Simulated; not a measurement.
# Zr2Fe2Cl12V2P2Na2O10, a composed functional: a self-consistent calculation at fixed positions

Program: an electronic-structure code (development build), plane waves with its own PAW datasets. The cell is a stack of two films. It was generated, and needn't be a real material.

## Input

Lengths are in Å, energies in eV and positions fractional. Keys for the starting density, mixing and convergence are left out.

```yaml
crystal:
  lattice:
    - [6.440574, -0.003714, -0.150456]
    - [1.573063, 10.782792, -0.338373]
    - [-0.278086, -0.3329, 11.823682]
  atoms:
    - { symbol: Zr, position: [0.867829, 0.541942, 0.46863] }
    - { symbol: Zr, position: [0.602743, 0.070943, 0.381472] }
    - { symbol: Fe, position: [0.343984, 0.59925, 0.300574] }
    - { symbol: Fe, position: [0.546792, 0.186932, 0.054581] }
    - { symbol: Cl, position: [0.712895, 0.494868, 0.253373] }
    - { symbol: Cl, position: [0.215246, 0.560796, 0.073772] }
    - { symbol: Cl, position: [0.237751, 0.450247, 0.39561] }
    - { symbol: Cl, position: [0.970704, 0.698643, 0.372655] }
    - { symbol: Cl, position: [0.409054, 0.757892, 0.199936] }
    - { symbol: Cl, position: [0.91121, 0.819469, 0.015543] }
    - { symbol: Cl, position: [0.173314, 0.290285, 0.101857] }
    - { symbol: Cl, position: [0.666085, 0.226829, 0.278827] }
    - { symbol: Cl, position: [0.226396, 0.161486, 0.447705] }
    - { symbol: Cl, position: [0.50198, 0.915198, 0.481353] }
    - { symbol: Cl, position: [0.474578, 0.030682, 0.157794] }
    - { symbol: Cl, position: [0.979228, 0.970124, 0.333397] }
    - { symbol: V, position: [0.074781, 0.665459, 0.764735] }
    - { symbol: V, position: [0.611808, 0.166097, 0.737225] }
    - { symbol: P, position: [0.470537, 0.835536, 0.856286] }
    - { symbol: P, position: [0.210486, 0.339347, 0.642044] }
    - { symbol: Na, position: [0.714452, 0.819865, 0.627852] }
    - { symbol: Na, position: [0.961385, 0.315401, 0.876174] }
    - { symbol: O, position: [0.219829, 0.578935, 0.63997] }
    - { symbol: O, position: [0.474546, 0.081976, 0.861358] }
    - { symbol: O, position: [0.129046, 0.441896, 0.809866] }
    - { symbol: O, position: [0.547515, 0.938754, 0.69645] }
    - { symbol: O, position: [0.355474, 0.732717, 0.790025] }
    - { symbol: O, position: [0.326531, 0.229672, 0.710061] }
    - { symbol: O, position: [0.044139, 0.864717, 0.692639] }
    - { symbol: O, position: [0.634157, 0.364322, 0.805066] }
    - { symbol: O, position: [0.816971, 0.581589, 0.710597] }
    - { symbol: O, position: [0.8645, 0.082751, 0.792599] }
kpoints:
  mp_grid: { grid: [3, 2, 2], shift: [0.5, 0.0, 0.5] }
magnetization:
  spin_polarized: false
scf:
  occupations: { method: fermi_dirac }
  lower_state_search: "off"
hamiltonian:
  pseudopotentials: { kind: paw }
  xc: { exchange: rpw86, correlation: lda }
basis:
  ecutwfc: 420
```

## Result

- Free energy: -47267.7469 eV per cell, -1477.1171 eV per atom (its zero depends on the PAW datasets)
- Energy extrapolated to zero smearing: -47267.2056 eV per cell
- Valence electrons: 254
- k-points at the start of the run: 6
- Spin: not polarised

Electrons near each atom are the smooth valence density's integral over a sphere (radii in Å: Zr 1.40, Fe 1.40, Cl 1.28, V 1.40, P 1.39, Na 1.40, O 0.95). The spheres may overlap, only waves up to 11 Å⁻¹ are summed, and the values aren't ionic charges.

| Atom | Electrons |
|---|---|
| Zr 1 | 9.76 |
| Zr 2 | 9.98 |
| Fe 3 | 15.29 |
| Fe 4 | 14.92 |
| Cl 5 | 6.15 |
| Cl 6 | 5.99 |
| Cl 7 | 6.27 |
| Cl 8 | 6.26 |
| Cl 9 | 6.13 |
| Cl 10 | 6.01 |
| Cl 11 | 6.08 |
| Cl 12 | 6.35 |
| Cl 13 | 6.21 |
| Cl 14 | 6.33 |
| Cl 15 | 6.19 |
| Cl 16 | 6.18 |
| V 17 | 11.93 |
| V 18 | 12.33 |
| P 19 | 4.82 |
| P 20 | 5.06 |
| Na 21 | 9.17 |
| Na 22 | 8.42 |
| O 23 | 5.45 |
| O 24 | 5.36 |
| O 25 | 5.38 |
| O 26 | 5.45 |
| O 27 | 5.76 |
| O 28 | 5.85 |
| O 29 | 5.30 |
| O 30 | 5.34 |
| O 31 | 5.39 |
| O 32 | 5.42 |

Long-wave Fourier components of the smooth valence density, as its integral over the cell times exp(-iG·r), in electrons:

| h k l | d, Å | Re | Im |
|---|---|---|---|
| 0 0 1 | 11.800 | -12.4 | 18.3 |
| 0 1 0 | 10.771 | -3.52 | -3.14 |
| 0 1 -1 | 8.187 | 4.72 | -29.0 |
| 0 1 1 | 7.742 | 5.53 | -15.9 |
| 1 0 0 | 6.370 | -21.4 | -5.06 |
| 0 0 2 | 5.900 | -52.6 | 16.6 |
| 1 1 0 | 5.859 | -27.8 | 54.8 |
| 1 0 -1 | 5.697 | 0.97 | -21.0 |
| 1 0 1 | 5.518 | -15.9 | 14.8 |
| 1 1 -1 | 5.391 | 20.6 | 23.8 |
| 0 2 0 | 5.386 | -6.95 | -36.2 |
| 0 1 -2 | 5.301 | 3.80 | -3.50 |
| 1 -1 0 | 5.171 | -49.3 | 3.85 |
| 1 1 1 | 5.116 | 6.78 | -14.2 |

This state isn't known to be the ground state.
